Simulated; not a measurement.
# CdO2Cl2H2, r2SCAN: a self-consistent calculation at fixed positions

Program: an electronic-structure code (development build), plane waves with its own PAW datasets. The cell is a crystal's, with a point defect. It was generated, and needn't be a real material.

## Input

Lengths are in Å, energies in eV and positions fractional. Keys for the starting density, mixing and convergence are left out.

```yaml
crystal:
  lattice:
    - [3.615847, 0.013786, -0.029815]
    - [-1.795984, 3.075949, -0.020213]
    - [-0.08323, -0.113209, 10.123283]
  atoms:
    - { symbol: Cd, position: [0.330754, 0.647602, 0.009699] }
    - { symbol: O, position: [0.999165, 0.992587, 0.087459] }
    - { symbol: O, position: [0.015511, 0.005587, 0.59083] }
    - { symbol: Cl, position: [0.33934, 0.663067, 0.338305] }
    - { symbol: Cl, position: [0.684461, 0.329742, 0.842388] }
    - { symbol: H, position: [0.994975, 0.996884, 0.174433] }
    - { symbol: H, position: [0.000513, 0.997241, 0.676703] }
kpoints:
  mp_grid: { grid: [6, 6, 2], shift: [0.0, 0.0, 0.5] }
magnetization:
  spin_polarized: false
scf:
  occupations: { method: fermi_dirac }
  lower_state_search: "off"
hamiltonian:
  pseudopotentials: { kind: paw }
  xc: r2scan
basis:
  ecutwfc: 500
```

## Result

- Free energy: -11601.3660 eV per cell, -1657.3380 eV per atom (its zero depends on the PAW datasets)
- Energy extrapolated to zero smearing: -11601.2153 eV per cell
- Valence electrons: 48
- k-points at the start of the run: 36
- Spin: not polarised

Electrons near each atom are the smooth valence density's integral over a sphere (radii in Å: Cd 1.40, O 0.95, Cl 1.28, H 0.66). The spheres may overlap, only waves up to 11 Å⁻¹ are summed, and the values aren't ionic charges.

| Atom | Electrons |
|---|---|
| Cd 1 | 18.70 |
| O 2 | 5.96 |
| O 3 | 5.58 |
| Cl 4 | 5.89 |
| Cl 5 | 6.21 |
| H 6 | 1.31 |
| H 7 | 1.34 |

Long-wave Fourier components of the smooth valence density, as its integral over the cell times exp(-iG·r), in electrons:

| h k l | d, Å | Re | Im |
|---|---|---|---|
| 0 0 1 | 10.120 | 19.2 | -1.13 |
| 0 0 2 | 5.060 | 16.2 | -3.15 |
| 0 0 3 | 3.373 | 14.3 | -2.38 |
| 1 0 0 | 3.129 | 0.04 | -12.1 |
| 1 -1 0 | 3.109 | 0.65 | 12.4 |
| 0 1 0 | 3.082 | -1.74 | 10.9 |
| 1 0 -1 | 3.011 | -0.52 | -8.84 |
| 1 -1 -1 | 2.974 | -11.3 | 9.34 |
| 1 -1 1 | 2.969 | 0.02 | 9.03 |
| 1 0 1 | 2.968 | -11.6 | -7.28 |
| 0 1 -1 | 2.967 | -13.6 | 7.22 |
| 0 1 1 | 2.930 | -2.03 | 8.36 |
| 1 0 -2 | 2.692 | 0.20 | -1.05 |
| 0 1 -2 | 2.659 | -4.59 | 19.5 |

This state isn't known to be the ground state.
